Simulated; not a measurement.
# As4Pa2, a composed functional: a self-consistent calculation at fixed positions

Program: an electronic-structure code (development build), plane waves with its own PAW datasets. The cell is strained, with displaced atoms. It was generated, and needn't be a real material.

## Input

Lengths are in Å, energies in eV and positions fractional. Keys for the starting density, mixing and convergence are left out.

```yaml
crystal:
  lattice:
    - [3.882753, -0.020712, -0.083714]
    - [-0.020712, 4.057945, -0.023864]
    - [-0.171457, -0.048877, 8.254341]
  atoms:
    - { symbol: As, position: [0.01267, 0.552744, 0.32217] }
    - { symbol: As, position: [0.530026, 0.016138, 0.702119] }
    - { symbol: As, position: [0.954962, 0.064027, 0.955888] }
    - { symbol: As, position: [0.450143, 0.495548, 0.999314] }
    - { symbol: Pa, position: [0.943759, 0.565351, 0.755977] }
    - { symbol: Pa, position: [0.526591, 0.117999, 0.268874] }
kpoints:
  mp_grid: { grid: [3, 3, 2], shift: [0, 0, 0] }
magnetization:
  spin_polarized: false
scf:
  occupations: { method: fermi_dirac }
hamiltonian:
  pseudopotentials: { kind: paw }
  xc:
    exchange: pbe
    correlation: pbe
    exx: { coeff: 0.321, omega: 0.128 }
basis:
  ecutwfc: 420
```

## Result

The hybrid ran on the mesh above. Its free energy and density were then corrected to a 5×5×3 mesh, by adding the change that a PBE run showed between the two meshes.

- Free energy: -46730.8888 eV per cell, -7788.4815 eV per atom (its zero depends on the PAW datasets)
- Valence electrons: 86
- k-points at the start of the run: 10
- Spin: not polarised

Electrons near each atom are the smooth valence density's integral over a sphere (radii in Å: As 1.40, Pa 1.40). The spheres may overlap, only waves up to 11 Å⁻¹ are summed, and the values aren't ionic charges.

| Atom | Electrons |
|---|---|
| As 1 | 14.40 |
| As 2 | 14.55 |
| As 3 | 14.51 |
| As 4 | 14.38 |
| Pa 5 | 9.98 |
| Pa 6 | 9.65 |

Long-wave Fourier components of the smooth valence density, as its integral over the cell times exp(-iG·r), in electrons:

| h k l | d, Å | Re | Im |
|---|---|---|---|
| 0 0 1 | 8.248 | 16.4 | 4.79 |
| 0 0 2 | 4.124 | -9.53 | 11.3 |
| 0 1 0 | 4.058 | -1.77 | -4.20 |
| 1 0 0 | 3.880 | 0.08 | 4.46 |
| 0 1 -1 | 3.659 | 0.43 | -18.2 |
| 0 1 1 | 3.623 | -1.87 | 7.77 |
| 1 0 -1 | 3.570 | 3.80 | 5.40 |
| 1 0 1 | 3.455 | -5.68 | -7.03 |
| 0 1 -2 | 2.910 | -2.94 | 4.50 |
| 1 0 -2 | 2.888 | 0.70 | -21.6 |
| 0 1 2 | 2.875 | -4.22 | -11.5 |
| 1 -1 0 | 2.820 | -8.35 | 2.32 |
| 1 1 0 | 2.789 | -5.67 | 11.9 |
| 1 0 2 | 2.768 | 0.69 | 13.4 |

This state isn't known to be the ground state.
